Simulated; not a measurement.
# Li2Yb2F8, PBE: a self-consistent calculation at fixed positions

Program: an electronic-structure code (development build), plane waves with its own PAW datasets. The cell is disordered. It was generated, and needn't be a real material.

## Input

Lengths are in Å, energies in eV and positions fractional. Keys for the starting density, mixing and convergence are left out.

```yaml
crystal:
  lattice:
    - [4.750538, -0.426121, -0.453299]
    - [-1.408352, 6.656074, -1.426491]
    - [0.063875, 1.564278, 4.325367]
  atoms:
    - { symbol: Li, position: [0.121582, 0.181457, 0.668773] }
    - { symbol: Li, position: [0.28842, 0.866274, 0.589958] }
    - { symbol: Yb, position: [0.767051, 0.975116, 0.176448] }
    - { symbol: Yb, position: [0.414726, 0.499442, 0.047576] }
    - { symbol: F, position: [0.754768, 0.311879, 0.896205] }
    - { symbol: F, position: [0.915421, 0.456339, 0.2185] }
    - { symbol: F, position: [0.014633, 0.569052, 0.67242] }
    - { symbol: F, position: [0.656469, 0.122806, 0.656972] }
    - { symbol: F, position: [0.508137, 0.647033, 0.526252] }
    - { symbol: F, position: [0.741098, 0.819869, 0.706072] }
    - { symbol: F, position: [0.674118, 0.461231, 0.554114] }
    - { symbol: F, position: [0.935368, 0.689415, 0.934509] }
kpoints:
  mp_grid: { grid: [4, 3, 4], shift: [0.0, 0.0, 0.0] }
magnetization:
  spin_polarized: false
scf:
  occupations: { method: fermi_dirac }
  lower_state_search: "off"
hamiltonian:
  pseudopotentials: { kind: paw }
  xc: pbe
basis:
  ecutwfc: 420
```

## Result

- Free energy: -34452.0729 eV per cell, -2871.0061 eV per atom (its zero depends on the PAW datasets)
- Energy extrapolated to zero smearing: -34451.8538 eV per cell
- Valence electrons: 110
- k-points at the start of the run: 26
- Spin: not polarised

Electrons near each atom are the smooth valence density's integral over a sphere (radii in Å: Li 1.40, Yb 1.40, F 0.96). The spheres may overlap, only waves up to 11 Å⁻¹ are summed, and the values aren't ionic charges.

| Atom | Electrons |
|---|---|
| Li 1 | 2.49 |
| Li 2 | 2.78 |
| Yb 3 | 21.94 |
| Yb 4 | 21.88 |
| F 5 | 6.68 |
| F 6 | 6.65 |
| F 7 | 6.71 |
| F 8 | 6.70 |
| F 9 | 6.77 |
| F 10 | 6.78 |
| F 11 | 6.71 |
| F 12 | 6.71 |

Long-wave Fourier components of the smooth valence density, as its integral over the cell times exp(-iG·r), in electrons:

| h k l | d, Å | Re | Im |
|---|---|---|---|
| 0 1 0 | 6.662 | -17.9 | 8.97 |
| 1 0 0 | 4.605 | -9.10 | 34.8 |
| 0 0 1 | 4.548 | 16.3 | -0.33 |
| 1 -1 0 | 4.345 | 8.87 | 19.3 |
| 0 1 1 | 3.957 | -9.06 | -9.90 |
| 0 1 -1 | 3.583 | -5.89 | 4.53 |
| 1 1 0 | 3.402 | 9.70 | 22.6 |
| 1 -1 -1 | 3.386 | -7.49 | 18.9 |
| 1 0 -1 | 3.363 | -3.19 | -1.54 |
| 0 2 0 | 3.331 | 33.0 | 0.41 |
| 1 0 1 | 3.122 | 2.23 | 0.83 |
| 1 -2 0 | 3.103 | -0.02 | 4.80 |
| 1 -1 1 | 2.944 | 27.8 | 0.27 |
| 0 2 1 | 2.835 | 24.0 | -18.3 |

This state isn't known to be the ground state.
